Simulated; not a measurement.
# Ba2BiSbO6, a composed functional: a self-consistent calculation at fixed positions

Program: an electronic-structure code (development build), plane waves with its own PAW datasets. The cell is strained, with displaced atoms. It was generated, and needn't be a real material.

## Input

Lengths are in Å, energies in eV and positions fractional. Keys for the starting density, mixing and convergence are left out.

```yaml
crystal:
  lattice:
    - [0.095309, 5.829405, -0.09662]
    - [2.935242, -2.935205, 4.312779]
    - [3.370793, 3.031292, -4.531647]
  atoms:
    - { symbol: Ba, position: [0.259759, 0.757075, 0.249112] }
    - { symbol: Ba, position: [0.766399, 0.225659, 0.728637] }
    - { symbol: Bi, position: [0.033023, 0.017362, 0.968387] }
    - { symbol: Sb, position: [0.511846, 0.528691, 0.512944] }
    - { symbol: O, position: [0.286729, 0.337267, 0.803139] }
    - { symbol: O, position: [0.729266, 0.667887, 0.216226] }
    - { symbol: O, position: [0.228595, 0.248428, 0.304361] }
    - { symbol: O, position: [0.3339, 0.769849, 0.686242] }
    - { symbol: O, position: [0.791725, 0.773126, 0.704624] }
    - { symbol: O, position: [0.688424, 0.2422, 0.273345] }
kpoints:
  mp_grid: { grid: [4, 4, 4], shift: [0.0, 0.0, 0.0] }
magnetization:
  spin_polarized: false
scf:
  occupations: { method: fermi_dirac }
  lower_state_search: "off"
hamiltonian:
  pseudopotentials: { kind: paw }
  xc: { exchange: r2scan, correlation: pbesol }
basis:
  ecutwfc: 500
```

## Result

- Free energy: -34308.6340 eV per cell, -3430.8634 eV per atom (its zero depends on the PAW datasets)
- Energy extrapolated to zero smearing: -34308.6340 eV per cell
- Valence electrons: 86
- k-points at the start of the run: 36
- Spin: not polarised

Electrons near each atom are the smooth valence density's integral over a sphere (radii in Å: Ba 1.40, Bi 1.40, Sb 1.40, O 0.95). The spheres may overlap, only waves up to 11 Å⁻¹ are summed, and the values aren't ionic charges.

| Atom | Electrons |
|---|---|
| Ba 1 | 7.35 |
| Ba 2 | 7.37 |
| Bi 3 | 12.68 |
| Sb 4 | 13.90 |
| O 5 | 5.73 |
| O 6 | 5.70 |
| O 7 | 5.68 |
| O 8 | 5.89 |
| O 9 | 5.76 |
| O 10 | 5.71 |

Long-wave Fourier components of the smooth valence density, as the integral over the cell of the density times exp(-iG·r), in electrons:

| h k l | d, Å | Re | Im |
|---|---|---|---|
| 0 0 1 | 5.289 | -4.87 | 2.48 |
| 0 1 0 | 4.936 | -2.86 | 0.88 |
| 1 -1 1 | 4.915 | -5.21 | 0.81 |
| 1 0 0 | 4.778 | -5.01 | -1.06 |
| 0 1 -1 | 4.364 | 19.0 | -6.56 |
| 1 0 1 | 4.339 | 19.5 | -1.12 |
| 1 -1 0 | 4.212 | 20.9 | 1.62 |
| 1 -1 2 | 3.196 | 16.2 | 5.87 |
| 0 1 1 | 3.145 | 12.2 | -1.11 |
| 1 0 -1 | 3.072 | 15.3 | -3.17 |
| 1 -2 1 | 2.991 | 15.0 | 2.30 |
| 1 1 0 | 2.970 | 14.6 | -3.99 |
| 2 -1 1 | 2.913 | 14.7 | -2.89 |
| 1 0 2 | 2.733 | 8.14 | 1.71 |

This state isn't known to be the ground state.
